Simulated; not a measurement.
# Na5ReO6, PBE: a self-consistent calculation at fixed positions

Program: an electronic-structure code (development build), plane waves with its own PAW datasets. The cell matches entry 1535235 of the Crystallography Open Database, at 0.995 times its volume per atom.

## Input

Lengths are in Å, energies in eV and positions fractional. Keys for the starting density, mixing and convergence are left out.

```yaml
crystal:
  lattice:
    - [2.839251, 4.35864, 0.0]
    - [2.839251, -4.35864, 0.0]
    - [2.007179, 0.0, -5.226145]
  atoms:
    - { symbol: Na, position: [0.6667, 0.3333, 0.0] }
    - { symbol: Na, position: [0.3333, 0.6667, 0.0] }
    - { symbol: Na, position: [0.8263, 0.1737, 0.5] }
    - { symbol: Na, position: [0.1737, 0.8263, 0.5] }
    - { symbol: Na, position: [0.5, 0.5, 0.5] }
    - { symbol: Re, position: [0.0, 0.0, 0.0] }
    - { symbol: O, position: [0.6552, 0.9306, 0.2129] }
    - { symbol: O, position: [0.0694, 0.3448, 0.7871] }
    - { symbol: O, position: [0.3448, 0.0694, 0.7871] }
    - { symbol: O, position: [0.9306, 0.6552, 0.2129] }
    - { symbol: O, position: [0.7974, 0.7974, 0.7994] }
    - { symbol: O, position: [0.2026, 0.2026, 0.2006] }
kpoints:
  mp_grid: { grid: [4, 4, 4], shift: [0.0, 0.0, 0.0] }
magnetization:
  spin_polarized: false
scf:
  occupations: { method: fermi_dirac }
  lower_state_search: "off"
hamiltonian:
  pseudopotentials: { kind: paw }
  xc: pbe
basis:
  ecutwfc: 420
```

## Result

- Free energy: -21708.8803 eV per cell, -1809.0734 eV per atom (its zero depends on the PAW datasets)
- Energy extrapolated to zero smearing: -21708.8803 eV per cell
- Valence electrons: 96
- k-points at the start of the run: 24
- Spin: not polarised

Electrons near each atom are the smooth valence density's integral over a sphere (radii in Å: Na 1.40, Re 1.40, O 0.95). The spheres may overlap, only waves up to 11 Å⁻¹ are summed, and the values aren't ionic charges.

| Atom | Electrons |
|---|---|
| Na 1 | 8.81 |
| Na 2 | 8.81 |
| Na 3 | 8.57 |
| Na 4 | 8.57 |
| Na 5 | 8.63 |
| Re 6 | 15.82 |
| O 7 | 5.85 |
| O 8 | 5.85 |
| O 9 | 5.85 |
| O 10 | 5.85 |
| O 11 | 5.80 |
| O 12 | 5.80 |

Long-wave Fourier components of the smooth valence density, as its integral over the cell times exp(-iG·r), in electrons:

| h k l | d, Å | Re | Im |
|---|---|---|---|
| 0 0 1 | 5.226 | 12.5 | 0.00 |
| 0 1 0 | 4.529 | 9.61 | 0.00 |
| 1 0 0 | 4.529 | 9.61 | 0.00 |
| 1 -1 0 | 4.359 | 9.26 | 0.00 |
| 0 1 1 | 4.100 | 8.27 | 0.00 |
| 1 0 1 | 4.100 | 8.27 | 0.00 |
| 1 -1 1 | 3.347 | 5.02 | 0.00 |
| 1 -1 -1 | 3.347 | 5.02 | 0.00 |
| 0 1 -1 | 2.998 | 0.43 | 0.00 |
| 1 0 -1 | 2.998 | 0.43 | 0.00 |
| 1 1 1 | 2.804 | -0.76 | 0.00 |
| 1 1 0 | 2.651 | 17.3 | 0.00 |
| 0 1 2 | 2.640 | -4.50 | 0.00 |
| 1 0 2 | 2.640 | -4.50 | 0.00 |

This state isn't known to be the ground state.
